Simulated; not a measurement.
# FS2, PBE: a self-consistent calculation at fixed positions

Program: an electronic-structure code (development build), plane waves with its own PAW datasets. The cell is a known structure type with other elements put in, then strained and with its atoms displaced. It was generated, and needn't be a real material.

## Input

Lengths are in Å, energies in eV and positions fractional. Keys for the starting density, mixing and convergence are left out.

```yaml
crystal:
  lattice:
    - [1.664561, 2.869942, -0.002488]
    - [-1.662403, 2.868696, -0.001354]
    - [-0.001828, -0.003575, 5.334235]
  atoms:
    - { symbol: F, position: [0.997664, 0.000498, 0.995307] }
    - { symbol: S, position: [0.327014, 0.347828, 0.230672] }
    - { symbol: S, position: [0.662279, 0.682593, 0.754955] }
kpoints:
  mp_grid: { grid: [6, 6, 4], shift: [0.5, 0.0, 0.5] }
magnetization:
  spin_polarized: false
scf:
  occupations: { method: fermi_dirac }
  lower_state_search: "off"
hamiltonian:
  pseudopotentials: { kind: paw }
  xc: pbe
basis:
  ecutwfc: 420
```

## Result

- Free energy: -2605.5227 eV per cell, -868.5076 eV per atom (its zero depends on the PAW datasets)
- Energy extrapolated to zero smearing: -2605.4397 eV per cell
- Valence electrons: 19
- k-points at the start of the run: 72
- Spin: not polarised

Electrons near each atom are the smooth valence density's integral over a sphere (radii in Å: F 0.96, S 1.32). The spheres may overlap, only waves up to 11 Å⁻¹ are summed, and the values aren't ionic charges.

| Atom | Electrons |
|---|---|
| F 1 | 6.57 |
| S 2 | 4.77 |
| S 3 | 4.77 |

Long-wave Fourier components of the smooth valence density, as its integral over the cell times exp(-iG·r), in electrons:

| h k l | d, Å | Re | Im |
|---|---|---|---|
| 0 0 1 | 5.334 | 7.02 | 0.22 |
| 1 0 0 | 2.879 | 2.96 | 0.01 |
| 0 1 0 | 2.877 | 2.96 | 0.18 |
| 1 1 0 | 2.869 | 2.89 | 0.19 |
| 0 0 2 | 2.667 | 1.14 | -0.05 |
| 1 0 -1 | 2.535 | 7.66 | -0.10 |
| 0 1 -1 | 2.533 | 7.63 | -0.58 |
| 1 0 1 | 2.532 | 1.73 | -0.03 |
| 0 1 1 | 2.532 | 1.73 | 0.28 |
| 1 1 -1 | 2.528 | 1.78 | 0.23 |
| 1 1 1 | 2.526 | 7.61 | 0.13 |
| 1 0 -2 | 1.958 | 4.75 | -0.23 |
| 0 1 -2 | 1.956 | 4.75 | -0.36 |
| 0 1 2 | 1.956 | 4.32 | 0.19 |

This state isn't known to be the ground state.
